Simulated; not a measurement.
# CaSe2Cr, PBE: a self-consistent calculation at fixed positions

Program: an electronic-structure code (development build), plane waves with its own PAW datasets. The cell is a known structure type with other elements put in, at an estimated volume. It was generated, and needn't be a real material.

## Input

Lengths are in Å, energies in eV and positions fractional. Keys for the starting density, mixing and convergence are left out.

```yaml
crystal:
  lattice:
    - [1.860055, 3.221709, 0.0]
    - [-1.860055, 3.221709, 0.0]
    - [0.0, -2.147806, 7.297262]
  atoms:
    - { symbol: Ca, position: [0.0, 0.0, 0.0] }
    - { symbol: Se, position: [0.142, 0.142, 0.426] }
    - { symbol: Se, position: [0.26, 0.26, 0.78] }
    - { symbol: Cr, position: [0.858, 0.858, 0.574] }
kpoints:
  mp_grid: { grid: [6, 6, 3], shift: [0.0, 0.0, 0.5] }
magnetization:
  spin_polarized: false
scf:
  occupations: { method: gaussian, width: 0.2934 }
  lower_state_search: "off"
hamiltonian:
  pseudopotentials: { kind: paw }
  xc: pbe
basis:
  ecutwfc: 420
```

## Result

- Free energy: -16133.7053 eV per cell, -4033.4263 eV per atom (its zero depends on the PAW datasets)
- Energy extrapolated to zero smearing: -16133.5740 eV per cell
- Valence electrons: 56
- k-points at the start of the run: 34
- Spin: not polarised

Electrons near each atom are the smooth valence density's integral over a sphere (radii in Å: Ca 1.40, Se 1.40, Cr 1.40). The spheres may overlap, only waves up to 11 Å⁻¹ are summed, and the values aren't ionic charges.

| Atom | Electrons |
|---|---|
| Ca 1 | 8.65 |
| Se 2 | 15.27 |
| Se 3 | 15.31 |
| Cr 4 | 13.52 |

Long-wave Fourier components of the smooth valence density, as its integral over the cell times exp(-iG·r), in electrons:

| h k l | d, Å | Re | Im |
|---|---|---|---|
| 0 0 1 | 7.297 | -13.3 | 13.7 |
| 0 0 2 | 3.649 | 8.70 | 6.09 |
| 1 0 0 | 3.187 | 18.5 | -12.5 |
| 0 1 0 | 3.187 | 18.5 | -12.5 |
| 1 1 -1 | 3.187 | 18.5 | 12.5 |
| 1 0 -1 | 3.091 | -9.60 | 0.02 |
| 0 1 -1 | 3.091 | -9.60 | 0.02 |
| 1 1 0 | 3.091 | -9.60 | -0.02 |
| 0 1 1 | 2.776 | -2.21 | -2.10 |
| 1 0 1 | 2.776 | -2.21 | -2.10 |
| 1 1 -2 | 2.776 | -2.21 | 2.10 |
| 1 0 -2 | 2.595 | -2.70 | 7.98 |
| 0 1 -2 | 2.595 | -2.70 | 7.98 |
| 1 1 1 | 2.595 | -2.70 | -7.98 |

This state isn't known to be the ground state.
